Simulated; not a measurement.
# Si10Ba5, r2SCAN: a self-consistent calculation at fixed positions

Program: an electronic-structure code (development build), plane waves with its own PAW datasets. The cell is a slab in vacuum. It was generated, and needn't be a real material.

## Input

Lengths are in Å, energies in eV and positions fractional. Keys for the starting density, mixing and convergence are left out.

```yaml
crystal:
  lattice:
    - [5.305656, 0.0, 0.0]
    - [0.04365, 4.123397, 0.0]
    - [0.0, 0.0, 32.5427784]
  atoms:
    - { symbol: Si, position: [0.439603, 0.412589, 0.26119466] }
    - { symbol: Si, position: [0.472159, 0.938201, 0.36457884] }
    - { symbol: Si, position: [0.491653, 0.450496, 0.46613813] }
    - { symbol: Si, position: [0.489695, 0.973889, 0.57031714] }
    - { symbol: Si, position: [0.501767, 0.474085, 0.67452332] }
    - { symbol: Si, position: [0.577571, 0.91034, 0.29398232] }
    - { symbol: Si, position: [0.586814, 0.430668, 0.40133386] }
    - { symbol: Si, position: [0.606906, 0.919583, 0.50415503] }
    - { symbol: Si, position: [0.63019, 0.431089, 0.60551986] }
    - { symbol: Si, position: [0.658601, 0.962654, 0.70645586] }
    - { symbol: Ba, position: [0.02263, 0.418246, 0.33406358] }
    - { symbol: Ba, position: [0.03435, 0.93202, 0.43269405] }
    - { symbol: Ba, position: [0.044888, 0.476983, 0.53166674] }
    - { symbol: Ba, position: [0.040682, 0.952225, 0.63942929] }
    - { symbol: Ba, position: [0.096552, 0.475365, 0.73880534] }
kpoints:
  mp_grid: { grid: [4, 5, 1], shift: [0.0, 0.5, 0.0] }
magnetization:
  spin_polarized: false
scf:
  occupations: { method: fermi_dirac }
  lower_state_search: "off"
hamiltonian:
  pseudopotentials: { kind: paw }
  xc: r2scan
efield:
  axis: 3
  dipole_correction: true
basis:
  ecutwfc: 500
```

## Result

- Free energy: -36215.2977 eV per cell, -2414.3532 eV per atom (its zero depends on the PAW datasets)
- Energy extrapolated to zero smearing: -36215.2160 eV per cell
- Valence electrons: 90
- k-points at the start of the run: 11
- Spin: not polarised

Electrons near each atom are the smooth valence density's integral over a sphere (radii in Å: Si 1.40, Ba 1.40). The spheres may overlap, only waves up to 11 Å⁻¹ are summed, and the values aren't ionic charges.

| Atom | Electrons |
|---|---|
| Si 1 | 3.03 |
| Si 2 | 3.40 |
| Si 3 | 3.54 |
| Si 4 | 3.47 |
| Si 5 | 3.44 |
| Si 6 | 3.32 |
| Si 7 | 3.57 |
| Si 8 | 3.49 |
| Si 9 | 3.43 |
| Si 10 | 3.29 |
| Ba 11 | 7.42 |
| Ba 12 | 7.45 |
| Ba 13 | 7.45 |
| Ba 14 | 7.46 |
| Ba 15 | 7.40 |

Long-wave Fourier components of the smooth valence density, as its integral over the cell times exp(-iG·r), in electrons:

| h k l | d, Å | Re | Im |
|---|---|---|---|
| 0 0 1 | 32.543 | -55.3 | 4.52 |
| 0 0 2 | 16.271 | -1.89 | 0.43 |
| 0 0 3 | 10.848 | 16.5 | -5.66 |
| 0 0 4 | 8.136 | 2.02 | 1.45 |
| 0 0 5 | 6.509 | -8.59 | 3.88 |
| 0 0 6 | 5.424 | -0.46 | -0.66 |
| 1 0 0 | 5.305 | 8.38 | -2.85 |
| 1 0 1 | 5.236 | -4.46 | 6.01 |
| 1 0 -1 | 5.236 | -6.79 | -5.28 |
| 1 0 2 | 5.044 | 1.36 | 2.34 |
| 1 0 -2 | 5.044 | 0.14 | 1.76 |
| 1 0 3 | 4.766 | -0.56 | -5.63 |
| 1 0 -3 | 4.766 | 3.47 | 6.29 |
| 0 0 7 | 4.649 | 2.42 | -3.56 |

This state isn't known to be the ground state.
